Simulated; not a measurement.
# MnCl2, a composed functional: a self-consistent calculation at fixed positions

Program: an electronic-structure code (development build), plane waves with its own PAW datasets. The cell matches entry 9009130 of the Crystallography Open Database, at 1.041 times its volume per atom.

## Input

Lengths are in Å, energies in eV and positions fractional. Keys for the starting density, mixing and convergence are left out.

```yaml
crystal:
  lattice:
    - [1.86785027, 1.07840736, 5.90184944]
    - [-1.86785027, 1.07840736, 5.90184944]
    - [0.0, -2.15680458, 5.90184944]
  atoms:
    - { symbol: Mn, position: [0.0, 0.0, 0.0], spin: 4.5 }
    - { symbol: Cl, position: [0.25, 0.25, 0.25] }
    - { symbol: Cl, position: [0.75, 0.75, 0.75] }
kpoints:
  mp_grid: { grid: [3, 3, 3], shift: [0, 0, 0] }
magnetization:
  spin_polarized: true
scf:
  occupations: { method: fermi_dirac }
hamiltonian:
  pseudopotentials: { kind: paw }
  xc:
    exchange: hjs_pbesol
    correlation: pbesol
    exx: { coeff: 0.174, omega: 0.175 }
basis:
  ecutwfc: 420
```

## Result

The hybrid ran on the mesh above. Its free energy and density were then corrected to a 6×6×6 mesh, by adding the change that a PBEsol run showed between the two meshes.

- Free energy: -6008.4051 eV per cell, -2002.8017 eV per atom (its zero depends on the PAW datasets)
- Valence electrons: 29
- k-points at the start of the run: 6
- Spin: collinear
- Total spin moment of the cell: about 5.0 μB

Electrons near each atom are the smooth valence density's integral over a sphere (radii in Å: Mn 1.40, Cl 1.28). The spheres may overlap, only waves up to 11 Å⁻¹ are summed, and the values aren't ionic charges. The spin moments are the program's own, from other spheres that don't overlap.

| Atom | Electrons | Spin moment, μB |
|---|---|---|
| Mn 1 | 13.73 | 4.53 |
| Cl 2 | 6.21 | 0.08 |
| Cl 3 | 6.21 | 0.08 |

Long-wave Fourier components of the smooth valence density, as its integral over the cell times exp(-iG·r), in electrons:

| h k l | d, Å | Re | Im |
|---|---|---|---|
| 1 1 1 | 5.902 | 13.2 | 0.00 |
| 0 0 1 | 3.183 | 10.6 | 0.00 |
| 0 1 0 | 3.183 | 10.6 | 0.00 |
| 1 0 0 | 3.183 | 10.6 | 0.00 |
| 0 1 1 | 3.039 | 3.20 | 0.00 |
| 1 1 0 | 3.039 | 3.20 | 0.00 |
| 1 0 1 | 3.039 | 3.20 | 0.00 |
| 2 2 2 | 2.951 | 3.39 | 0.00 |
| 1 2 1 | 2.612 | 15.0 | 0.00 |
| 1 1 2 | 2.612 | 15.0 | 0.00 |
| 2 1 1 | 2.612 | 15.0 | 0.00 |
| 2 2 1 | 2.389 | 8.75 | 0.00 |
| 1 2 2 | 2.389 | 8.75 | 0.00 |
| 2 1 2 | 2.389 | 8.75 | 0.00 |

This state isn't known to be the ground state.
